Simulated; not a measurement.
# Ru2Ga2Si2, PBEsol: a self-consistent calculation at fixed positions

Program: an electronic-structure code (development build), plane waves with its own PAW datasets. The cell is a known structure type with other elements put in, then strained and with its atoms displaced. It was generated, and needn't be a real material.

## Input

Lengths are in Å, energies in eV and positions fractional. Keys for the starting density, mixing and convergence are left out.

```yaml
crystal:
  lattice:
    - [3.19008, -0.02893, -0.08266]
    - [-0.02893, 3.212203, 0.004582]
    - [-0.208423, 0.011552, 8.034672]
  atoms:
    - { symbol: Ru, position: [0.727196, 0.819289, 0.739281] }
    - { symbol: Ru, position: [0.259958, 0.197322, 0.278132] }
    - { symbol: Ga, position: [0.197586, 0.237737, 0.911504] }
    - { symbol: Ga, position: [0.754939, 0.711145, 0.080681] }
    - { symbol: Si, position: [0.758837, 0.748835, 0.427951] }
    - { symbol: Si, position: [0.274919, 0.288242, 0.580453] }
kpoints:
  mp_grid: { grid: [6, 6, 3], shift: [0.0, 0.5, 0.0] }
magnetization:
  spin_polarized: false
scf:
  occupations: { method: fermi_dirac, width: 0.0144 }
  lower_state_search: "off"
hamiltonian:
  pseudopotentials: { kind: paw }
  xc: pbesol
basis:
  ecutwfc: 420
```

## Result

- Free energy: -20364.2724 eV per cell, -3394.0454 eV per atom (its zero depends on the PAW datasets)
- Energy extrapolated to zero smearing: -20364.2712 eV per cell
- Valence electrons: 66
- k-points at the start of the run: 54
- Spin: not polarised

Electrons near each atom are the smooth valence density's integral over a sphere (radii in Å: Ru 1.40, Ga 1.40, Si 1.40). The spheres may overlap, only waves up to 11 Å⁻¹ are summed, and the values aren't ionic charges.

| Atom | Electrons |
|---|---|
| Ru 1 | 15.44 |
| Ru 2 | 15.36 |
| Ga 3 | 12.45 |
| Ga 4 | 12.28 |
| Si 5 | 3.82 |
| Si 6 | 3.84 |

Long-wave Fourier components of the smooth valence density, as its integral over the cell times exp(-iG·r), in electrons:

| h k l | d, Å | Re | Im |
|---|---|---|---|
| 0 0 1 | 8.027 | 11.5 | 0.87 |
| 0 0 2 | 4.013 | -10.7 | 2.93 |
| 0 1 0 | 3.212 | 5.89 | -0.62 |
| 1 0 0 | 3.187 | 1.07 | 0.44 |
| 1 0 -1 | 3.016 | 12.3 | 1.16 |
| 0 1 1 | 2.984 | -9.65 | 3.28 |
| 0 1 -1 | 2.980 | 5.76 | -1.32 |
| 1 0 1 | 2.910 | -5.90 | 2.15 |
| 0 0 3 | 2.675 | 5.60 | -1.06 |
| 1 0 -2 | 2.561 | -14.1 | -1.71 |
| 0 1 2 | 2.510 | 10.1 | 3.35 |
| 0 1 -2 | 2.505 | -23.4 | -2.28 |
| 1 0 2 | 2.435 | 19.4 | 2.74 |
| 1 -1 0 | 2.283 | 27.7 | 0.99 |

This state isn't known to be the ground state.
